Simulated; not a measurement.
# PbVO3, ωPBEh: a self-consistent calculation at fixed positions

Program: an electronic-structure code (development build), plane waves with its own PAW datasets. The cell matches entry 4004042 of the Crystallography Open Database, at 1.029 times its volume per atom.

## Input

Lengths are in Å, energies in eV and positions fractional. Keys for the starting density, mixing and convergence are left out.

```yaml
crystal:
  lattice:
    - [3.84062, 0.0, 0.0]
    - [0.0, 3.84062, 0.0]
    - [0.0, 0.0, 4.721934]
  atoms:
    - { symbol: Pb, position: [0.0, 0.0, 0.0], spin: 0.0 }
    - { symbol: V, position: [0.5, 0.5, 0.5668], spin: 2.0 }
    - { symbol: O, position: [0.5, 0.5, 0.2102], spin: 0.0 }
    - { symbol: O, position: [0.5, 0.0, 0.6889], spin: 0.0 }
    - { symbol: O, position: [0.0, 0.5, 0.6889], spin: 0.0 }
kpoints:
  mp_grid: { grid: [3, 3, 2], shift: [0, 0, 0] }
magnetization:
  spin_polarized: true
scf:
  occupations: { method: cold, width: 0.0225 }
hamiltonian:
  pseudopotentials: { kind: paw }
  xc: wpbeh
basis:
  ecutwfc: 420
```

## Result

The hybrid ran on the mesh above. Its free energy and density were then corrected to a 5×5×4 mesh, by adding the change that a PBE run showed between the two meshes.

- Free energy: -16514.6436 eV per cell, -3302.9287 eV per atom (its zero depends on the PAW datasets)
- Valence electrons: 45
- k-points at the start of the run: 6
- Spin: collinear
- Total spin moment of the cell: about 1.0 μB

Electrons near each atom are the smooth valence density's integral over a sphere (radii in Å: Pb 1.40, V 1.40, O 0.95). The spheres may overlap, only waves up to 11 Å⁻¹ are summed, and the values aren't ionic charges. The spin moments are the program's own, from other spheres that don't overlap.

| Atom | Electrons | Spin moment, μB |
|---|---|---|
| Pb 1 | 11.86 | 0.00 |
| V 2 | 13.17 | 0.74 |
| O 3 | 5.70 | -0.08 |
| O 4 | 5.73 | 0.01 |
| O 5 | 5.73 | 0.01 |

Long-wave Fourier components of the smooth valence density, as its integral over the cell times exp(-iG·r), in electrons:

| h k l | d, Å | Re | Im |
|---|---|---|---|
| 0 0 1 | 4.722 | -1.85 | 8.99 |
| 0 1 0 | 3.841 | -5.25 | 0.00 |
| 1 0 0 | 3.841 | -5.25 | 0.00 |
| 0 1 1 | 2.979 | 13.7 | 1.02 |
| 0 1 -1 | 2.979 | 13.7 | -1.02 |
| 1 0 1 | 2.979 | 13.7 | 1.02 |
| 1 0 -1 | 2.979 | 13.7 | -1.02 |
| 1 1 0 | 2.716 | 9.97 | 0.00 |
| 1 -1 0 | 2.716 | 9.97 | 0.00 |
| 0 0 2 | 2.361 | 1.51 | -12.1 |
| 1 1 1 | 2.354 | 3.13 | -7.81 |
| 1 1 -1 | 2.354 | 3.13 | 7.81 |
| 1 -1 1 | 2.354 | 3.13 | -7.81 |
| 1 -1 -1 | 2.354 | 3.13 | 7.81 |

This state isn't known to be the ground state. A hybrid can settle in a wrong state on a partly filled d or f shell, so these values are doubtful.
